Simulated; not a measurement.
# TiBr3Cs, PBE: a self-consistent calculation at fixed positions

Program: an electronic-structure code (development build), plane waves with its own PAW datasets. The cell is a known structure type with other elements put in, at an estimated volume. It was generated, and needn't be a real material.

## Input

Lengths are in Å, energies in eV and positions fractional. Keys for the starting density, mixing and convergence are left out.

```yaml
crystal:
  lattice:
    - [5.59150099, 0.0, 0.0]
    - [0.0, 5.59150099, 0.0]
    - [0.0, 0.0, 5.59150099]
  atoms:
    - { symbol: Ti, position: [0.0, 0.0, 0.0], spin: 2.0 }
    - { symbol: Br, position: [0.5, 0.0, 0.0] }
    - { symbol: Br, position: [0.0, 0.5, 0.0] }
    - { symbol: Br, position: [0.0, 0.0, 0.5] }
    - { symbol: Cs, position: [0.5, 0.5, 0.5] }
kpoints:
  mp_grid: { grid: [3, 3, 3], shift: [0.0, 0.0, 0.0] }
magnetization:
  spin_polarized: true
scf:
  occupations: { method: fermi_dirac, width: 0.0563 }
hamiltonian:
  pseudopotentials: { kind: paw }
  xc: pbe
basis:
  ecutwfc: 420
```

## Result

- Free energy: -16526.4480 eV per cell, -3305.2896 eV per atom (its zero depends on the PAW datasets)
- Energy extrapolated to zero smearing: -16526.4290 eV per cell
- Valence electrons: 42
- k-points at the start of the run: 14 (the crystal's symmetry wasn't imposed)
- Spin: collinear
- Total spin moment of the cell: about 2.0 μB

Electrons near each atom are the smooth valence density's integral over a sphere (radii in Å: Ti 1.40, Br 1.40, Cs 1.40). The spheres may overlap, only waves up to 11 Å⁻¹ are summed, and the values aren't ionic charges. The spin moments are the program's own, from other spheres that don't overlap.

| Atom | Electrons | Spin moment, μB |
|---|---|---|
| Ti 1 | 10.53 | 1.64 |
| Br 2 | 6.10 | 0.00 |
| Br 3 | 6.10 | 0.00 |
| Br 4 | 6.10 | 0.00 |
| Cs 5 | 6.67 | 0.00 |

Long-wave Fourier components of the smooth valence density, as the integral over the cell of the density times exp(-iG·r), in electrons:

| h k l | d, Å | Re | Im |
|---|---|---|---|
| 0 0 1 | 5.591 | 9.21 | 0.00 |
| 0 1 0 | 5.591 | 9.21 | 0.00 |
| 1 0 0 | 5.591 | 9.21 | 0.00 |
| 0 1 1 | 3.954 | 8.92 | 0.00 |
| 0 1 -1 | 3.954 | 8.96 | 0.00 |
| 1 0 1 | 3.954 | 8.96 | 0.00 |
| 1 0 -1 | 3.954 | 8.92 | 0.00 |
| 1 1 0 | 3.954 | 8.92 | 0.00 |
| 1 -1 0 | 3.954 | 8.96 | 0.00 |
| 1 1 1 | 3.228 | -5.54 | 0.00 |
| 1 1 -1 | 3.228 | -5.54 | 0.00 |
| 1 -1 1 | 3.228 | -5.53 | 0.00 |
| 1 -1 -1 | 3.228 | -5.54 | 0.00 |
| 0 0 2 | 2.796 | 16.9 | 0.00 |

This state isn't known to be the ground state.
